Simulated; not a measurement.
# Os3K2, revPBE: a self-consistent calculation at fixed positions

Program: an electronic-structure code (development build), plane waves with its own PAW datasets. The cell is a known structure type with other elements put in, at an estimated volume. It was generated, and needn't be a real material.

## Input

Lengths are in Å, energies in eV and positions fractional. Keys for the starting density, mixing and convergence are left out.

```yaml
crystal:
  lattice:
    - [0.0, 5.37364907, 0.0]
    - [4.72401286, 0.0, 0.0]
    - [2.36200693, 2.68682504, -4.84707979]
  atoms:
    - { symbol: Os, position: [0.0, 0.0, 0.0], spin: 2, spin_axis: [0.71297, -0.64715, 0.26995] }
    - { symbol: Os, position: [0.2536, 0.5, 0.0], spin: 2, spin_axis: [0.96207, -0.26841, -0.04871] }
    - { symbol: Os, position: [0.7464, 0.5, 0.0], spin: 2, spin_axis: [0.8366, -0.53808, 0.1028] }
    - { symbol: K, position: [0.697, 0.197, 0.606] }
    - { symbol: K, position: [0.303, 0.803, 0.394] }
kpoints:
  mp_grid: { grid: [4, 4, 4], shift: [0.0, 0.0, 0.0] }
magnetization:
  noncollinear: true
  spin_orbit: false
scf:
  occupations: { method: fermi_dirac }
hamiltonian:
  pseudopotentials: { kind: paw }
  xc: revpbe
basis:
  ecutwfc: 420
```

## Result

- Free energy: -37256.5027 eV per cell, -7451.3005 eV per atom (its zero depends on the PAW datasets)
- Energy extrapolated to zero smearing: -37256.4026 eV per cell
- Valence electrons: 66
- k-points at the start of the run: 64 (the crystal's symmetry wasn't imposed)
- Spin: spinor wavefunctions, with every site's spin moment under 0.01 μB

Electrons near each atom are the smooth valence density's integral over a sphere (radii in Å: Os 1.40, K 1.40). The spheres may overlap, only waves up to 11 Å⁻¹ are summed, and the values aren't ionic charges.

| Atom | Electrons |
|---|---|
| Os 1 | 14.55 |
| Os 2 | 14.62 |
| Os 3 | 14.62 |
| K 4 | 7.94 |
| K 5 | 7.94 |

Long-wave Fourier components of the smooth valence density, as its integral over the cell times exp(-iG·r), in electrons:

| h k l | d, Å | Re | Im |
|---|---|---|---|
| 0 0 1 | 4.847 | 27.1 | 0.00 |
| 1 0 1 | 4.700 | 7.50 | 0.00 |
| 1 0 0 | 4.700 | 7.50 | 0.00 |
| 0 1 1 | 4.247 | -7.66 | 0.00 |
| 0 1 0 | 4.247 | -7.66 | 0.00 |
| 1 -1 0 | 3.548 | -0.54 | 0.00 |
| 1 1 1 | 3.548 | -0.54 | 0.00 |
| 1 1 2 | 2.863 | 16.6 | 0.00 |
| 1 -1 -1 | 2.863 | 16.6 | 0.00 |
| 1 -1 1 | 2.863 | 16.6 | 0.00 |
| 1 1 0 | 2.863 | 16.6 | 0.00 |
| 1 0 2 | 2.769 | 15.7 | 0.00 |
| 1 0 -1 | 2.769 | 15.7 | 0.00 |
| 2 0 1 | 2.687 | 1.07 | 0.00 |

This state isn't known to be the ground state.
